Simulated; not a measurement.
# Ce2O6B2, r2SCAN: a self-consistent calculation at fixed positions

Program: an electronic-structure code (development build), plane waves with its own PAW datasets. The cell is strained, with displaced atoms. It was generated, and needn't be a real material.

## Input

Lengths are in Å, energies in eV and positions fractional. Keys for the starting density, mixing and convergence are left out.

```yaml
crystal:
  lattice:
    - [6.175689, 0.027358, -0.023445]
    - [0.021962, 4.975392, -0.00319]
    - [-1.233849, -0.007884, 3.86557]
  atoms:
    - { symbol: Ce, position: [0.767023, 0.25242, 0.600357] }
    - { symbol: Ce, position: [0.208094, 0.738724, 0.353173] }
    - { symbol: O, position: [0.362473, 0.239104, 0.316955] }
    - { symbol: O, position: [0.637393, 0.741372, 0.727898] }
    - { symbol: B, position: [0.208423, 0.244324, 0.972848] }
    - { symbol: B, position: [0.799274, 0.731521, 0.989175] }
    - { symbol: O, position: [0.16494, 0.993357, 0.820688] }
    - { symbol: O, position: [0.826222, 0.526725, 0.168469] }
    - { symbol: O, position: [0.851045, 0.964719, 0.175067] }
    - { symbol: O, position: [0.183375, 0.466408, 0.824255] }
kpoints:
  mp_grid: { grid: [3, 4, 5], shift: [0.0, 0.0, 0.5] }
magnetization:
  spin_polarized: true
scf:
  occupations: { method: fermi_dirac, width: 0.0352 }
hamiltonian:
  pseudopotentials: { kind: paw }
  xc: r2scan
basis:
  ecutwfc: 500
```

## Result

- Free energy: -16917.2249 eV per cell, -1691.7225 eV per atom (its zero depends on the PAW datasets)
- Energy extrapolated to zero smearing: -16917.2248 eV per cell
- Valence electrons: 66
- k-points at the start of the run: 31
- Spin: collinear
- Total spin moment of the cell: about 2.0 μB

Electrons near each atom are the smooth valence density's integral over a sphere (radii in Å: Ce 1.40, O 0.95, B 1.15). The spheres may overlap, only waves up to 11 Å⁻¹ are summed, and the values aren't ionic charges. The spin moments are the program's own, from other spheres that don't overlap.

| Atom | Electrons | Spin moment, μB |
|---|---|---|
| Ce 1 | 9.27 | 0.94 |
| Ce 2 | 9.35 | 0.89 |
| O 3 | 5.86 | -0.01 |
| O 4 | 6.05 | 0.00 |
| B 5 | 5.85 | 0.00 |
| B 6 | 7.08 | 0.00 |
| O 7 | 5.93 | -0.01 |
| O 8 | 6.09 | -0.01 |
| O 9 | 5.96 | -0.01 |
| O 10 | 6.05 | -0.01 |

Long-wave Fourier components of the smooth valence density, as the integral over the cell of the density times exp(-iG·r), in electrons:

| h k l | d, Å | Re | Im |
|---|---|---|---|
| 1 0 0 | 5.876 | 8.36 | -0.24 |
| 0 1 0 | 4.975 | -0.67 | 1.23 |
| 0 0 1 | 3.861 | 0.66 | -0.41 |
| 1 1 0 | 3.812 | 0.06 | 1.12 |
| 1 0 -1 | 3.809 | 5.88 | 1.47 |
| 1 -1 0 | 3.782 | 2.01 | -2.43 |
| 0 1 -1 | 3.052 | -0.37 | 2.99 |
| 0 1 1 | 3.048 | 0.02 | 2.53 |
| 1 1 -1 | 3.034 | -15.5 | -0.73 |
| 1 -1 -1 | 3.015 | 16.5 | -0.70 |
| 2 0 0 | 2.938 | -20.7 | -0.51 |
| 1 0 1 | 2.849 | 6.72 | -1.20 |
| 2 0 -1 | 2.788 | -19.4 | 1.03 |
| 2 1 0 | 2.539 | 9.82 | 0.67 |

This state isn't known to be the ground state. An open f shell has many self-consistent states, and a run often ends in a higher one.
